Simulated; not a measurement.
# Si2Pt2Th, r2SCAN: a self-consistent calculation at fixed positions

Program: an electronic-structure code (development build), plane waves with its own PAW datasets. The cell matches entry 1538199 of the Crystallography Open Database, at 1.004 times its volume per atom.

## Input

Lengths are in Å, energies in eV and positions fractional. Keys for the starting density, mixing and convergence are left out.

```yaml
crystal:
  lattice:
    - [0.0, 4.260533, 0.0]
    - [4.260533, 0.0, 0.0]
    - [2.130266, 2.130266, -4.898446]
  atoms:
    - { symbol: Si, position: [0.375, 0.375, 0.25] }
    - { symbol: Si, position: [0.625, 0.625, 0.75] }
    - { symbol: Pt, position: [0.75, 0.25, 0.5] }
    - { symbol: Pt, position: [0.25, 0.75, 0.5] }
    - { symbol: Th, position: [0.0, 0.0, 0.0] }
kpoints:
  mp_grid: { grid: [5, 5, 4], shift: [0.0, 0.0, 0.0] }
magnetization:
  spin_polarized: false
scf:
  occupations: { method: fermi_dirac, width: 0.0424 }
  lower_state_search: "off"
hamiltonian:
  pseudopotentials: { kind: paw }
  xc: r2scan
basis:
  ecutwfc: 500
```

## Result

- Free energy: -39601.6153 eV per cell, -7920.3231 eV per atom (its zero depends on the PAW datasets)
- Energy extrapolated to zero smearing: -39601.6084 eV per cell
- Valence electrons: 56
- k-points at the start of the run: 33
- Spin: not polarised

Electrons near each atom are the smooth valence density's integral over a sphere (radii in Å: Si 1.40, Pt 1.40, Th 1.40). The spheres may overlap, only waves up to 11 Å⁻¹ are summed, and the values aren't ionic charges.

| Atom | Electrons |
|---|---|
| Si 1 | 3.82 |
| Si 2 | 3.82 |
| Pt 3 | 17.32 |
| Pt 4 | 17.32 |
| Th 5 | 8.48 |

Long-wave Fourier components of the smooth valence density, as its integral over the cell times exp(-iG·r), in electrons:

| h k l | d, Å | Re | Im |
|---|---|---|---|
| 0 0 1 | 4.898 | -22.0 | 0.00 |
| 0 1 0 | 3.907 | 3.16 | 0.00 |
| 0 1 1 | 3.907 | 3.16 | 0.00 |
| 1 0 0 | 3.907 | 3.16 | 0.00 |
| 1 0 1 | 3.907 | 3.16 | 0.00 |
| 1 1 1 | 3.013 | -16.0 | 0.00 |
| 1 -1 0 | 3.013 | -16.0 | 0.00 |
| 0 1 2 | 2.592 | 3.49 | 0.00 |
| 0 1 -1 | 2.592 | 3.48 | 0.00 |
| 1 0 2 | 2.592 | 3.49 | 0.00 |
| 1 0 -1 | 2.592 | 3.48 | 0.00 |
| 1 1 0 | 2.566 | 21.0 | 0.00 |
| 1 1 2 | 2.566 | 21.0 | 0.00 |
| 1 -1 1 | 2.566 | 21.0 | 0.00 |

This state isn't known to be the ground state.
